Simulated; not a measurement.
# Sn2Li2Dy2, PBE: a self-consistent calculation at fixed positions

Program: an electronic-structure code (development build), plane waves with its own PAW datasets. The cell is a known structure type with other elements put in, at an estimated volume. It was generated, and needn't be a real material.

## Input

Lengths are in Å, energies in eV and positions fractional. Keys for the starting density, mixing and convergence are left out.

```yaml
crystal:
  lattice:
    - [0.0, 6.78286352, 6.78286352]
    - [3.39143176, 0.0, 3.39143176]
    - [3.39143176, 3.39143176, 0.0]
  atoms:
    - { symbol: Sn, position: [0.0, 0.0, 0.0], spin: 0.0 }
    - { symbol: Sn, position: [0.5, 0.0, 0.0], spin: 0.0 }
    - { symbol: Li, position: [0.125, 0.25, 0.25], spin: 0.0 }
    - { symbol: Li, position: [0.625, 0.25, 0.25], spin: 0.0 }
    - { symbol: Dy, position: [0.25, 0.5, 0.5], spin: 5.0 }
    - { symbol: Dy, position: [0.75, 0.5, 0.5], spin: -5.0 }
kpoints:
  mp_grid: { grid: [3, 5, 5], shift: [0.5, 0.0, 0.0] }
magnetization:
  spin_polarized: true
scf:
  occupations: { method: fermi_dirac, width: 0.0515 }
hamiltonian:
  pseudopotentials: { kind: paw }
  xc: pbe
basis:
  ecutwfc: 420
```

## Result

- Free energy: -33671.0958 eV per cell, -5611.8493 eV per atom (its zero depends on the PAW datasets)
- Energy extrapolated to zero smearing: -33671.0258 eV per cell
- Valence electrons: 74
- k-points at the start of the run: 24
- Spin: collinear
- Total spin moment of the cell: about 0.0 μB

Electrons near each atom are the smooth valence density's integral over a sphere (radii in Å: Sn 1.40, Li 1.40, Dy 1.40). The spheres may overlap, only waves up to 11 Å⁻¹ are summed, and the values aren't ionic charges. The spin moments are the program's own, from other spheres that don't overlap.

| Atom | Electrons | Spin moment, μB |
|---|---|---|
| Sn 1 | 12.29 | 0.00 |
| Sn 2 | 12.29 | 0.00 |
| Li 3 | 2.85 | 0.00 |
| Li 4 | 2.85 | 0.00 |
| Dy 5 | 17.72 | 4.60 |
| Dy 6 | 17.72 | -4.60 |

Long-wave Fourier components of the smooth valence density, as the integral over the cell of the density times exp(-iG·r), in electrons:

| h k l | d, Å | Re | Im |
|---|---|---|---|
| 0 0 1 | 3.916 | -9.42 | -4.27 |
| 0 1 0 | 3.916 | -9.42 | -4.27 |
| 2 0 0 | 3.916 | -9.43 | -4.27 |
| 2 1 1 | 3.916 | -9.43 | 4.27 |
| 0 1 1 | 3.391 | 41.2 | 0.00 |
| 2 0 1 | 3.391 | 41.2 | 0.00 |
| 2 1 0 | 3.391 | 41.2 | 0.00 |
| 0 1 -1 | 2.398 | 37.2 | 0.00 |
| 2 0 -1 | 2.398 | 37.2 | 0.00 |
| 2 1 2 | 2.398 | 37.2 | 0.00 |
| 2 2 1 | 2.398 | 37.2 | 0.00 |
| 2 -1 0 | 2.398 | 37.2 | 0.00 |
| 4 1 1 | 2.398 | 37.2 | 0.00 |
| 0 1 2 | 2.045 | -7.29 | 2.93 |

This state isn't known to be the ground state. An open f shell has many self-consistent states, and a run often ends in a higher one.
